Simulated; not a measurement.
# Se2O6Mg, PBEsol with spin-orbit coupling: a self-consistent calculation at fixed positions

Program: an electronic-structure code (development build), plane waves with its own PAW datasets. The cell is a known structure type with other elements put in, at an estimated volume. It was generated, and needn't be a real material.

## Input

Lengths are in Å, energies in eV and positions fractional. Keys for the starting density, mixing and convergence are left out.

```yaml
crystal:
  lattice:
    - [0.0, 3.763377, 0.0]
    - [4.985776, -1.881688, 0.0]
    - [2.682722, 0.0, -6.717498]
  atoms:
    - { symbol: Se, position: [0.80514, 0.61028, 0.6564] }
    - { symbol: Se, position: [0.19486, 0.38972, 0.3436] }
    - { symbol: O, position: [0.9607, 0.9214, 0.7236] }
    - { symbol: O, position: [0.0393, 0.0786, 0.2764] }
    - { symbol: Mg, position: [0.0, 0.0, 0.0] }
    - { symbol: O, position: [0.693, 0.386, 0.4348] }
    - { symbol: O, position: [0.307, 0.614, 0.5652] }
    - { symbol: O, position: [0.6517, 0.3034, 0.8867] }
    - { symbol: O, position: [0.3483, 0.6966, 0.1133] }
kpoints:
  mp_grid: { grid: [5, 4, 3], shift: [0.0, 0.5, 0.5] }
magnetization:
  noncollinear: true
  spin_orbit: true
scf:
  occupations: { method: fermi_dirac, width: 0.1036 }
hamiltonian:
  pseudopotentials: { kind: paw_fr }
  xc: pbesol
basis:
  ecutwfc: 420
```

## Result

- Free energy: -16118.6419 eV per cell, -1790.9602 eV per atom (its zero depends on the PAW datasets)
- Energy extrapolated to zero smearing: -16118.6020 eV per cell
- Valence electrons: 78
- k-points at the start of the run: 30
- Spin: spinor wavefunctions, with every site's spin moment under 0.01 μB

Electrons near each atom are the smooth valence density's integral over a sphere (radii in Å: Se 1.40, O 0.95, Mg 1.40). The spheres may overlap, only waves up to 11 Å⁻¹ are summed, and the values aren't ionic charges.

| Atom | Electrons |
|---|---|
| Se 1 | 15.76 |
| Se 2 | 15.76 |
| O 3 | 5.60 |
| O 4 | 5.60 |
| Mg 5 | 8.82 |
| O 6 | 5.55 |
| O 7 | 5.55 |
| O 8 | 5.60 |
| O 9 | 5.60 |

Long-wave Fourier components of the smooth valence density, as its integral over the cell times exp(-iG·r), in electrons:

| h k l | d, Å | Re | Im |
|---|---|---|---|
| 0 0 1 | 6.718 | -10.6 | 0.00 |
| 0 1 1 | 4.716 | 7.33 | 0.00 |
| 0 1 0 | 4.630 | -13.7 | 0.00 |
| 1 0 0 | 3.486 | 15.5 | 0.00 |
| 1 -1 0 | 3.486 | 15.5 | 0.00 |
| 0 1 2 | 3.379 | 28.8 | 0.00 |
| 0 0 2 | 3.359 | -2.45 | 0.00 |
| 1 0 1 | 3.288 | -20.7 | 0.00 |
| 1 -1 -1 | 3.288 | -20.7 | 0.00 |
| 0 1 -1 | 3.285 | 32.2 | 0.00 |
| 1 0 -1 | 2.932 | 20.5 | 0.00 |
| 1 -1 1 | 2.932 | 20.5 | 0.00 |
| 1 0 2 | 2.608 | -0.21 | 0.00 |
| 1 -1 -2 | 2.608 | -0.21 | 0.00 |

This state isn't known to be the ground state.
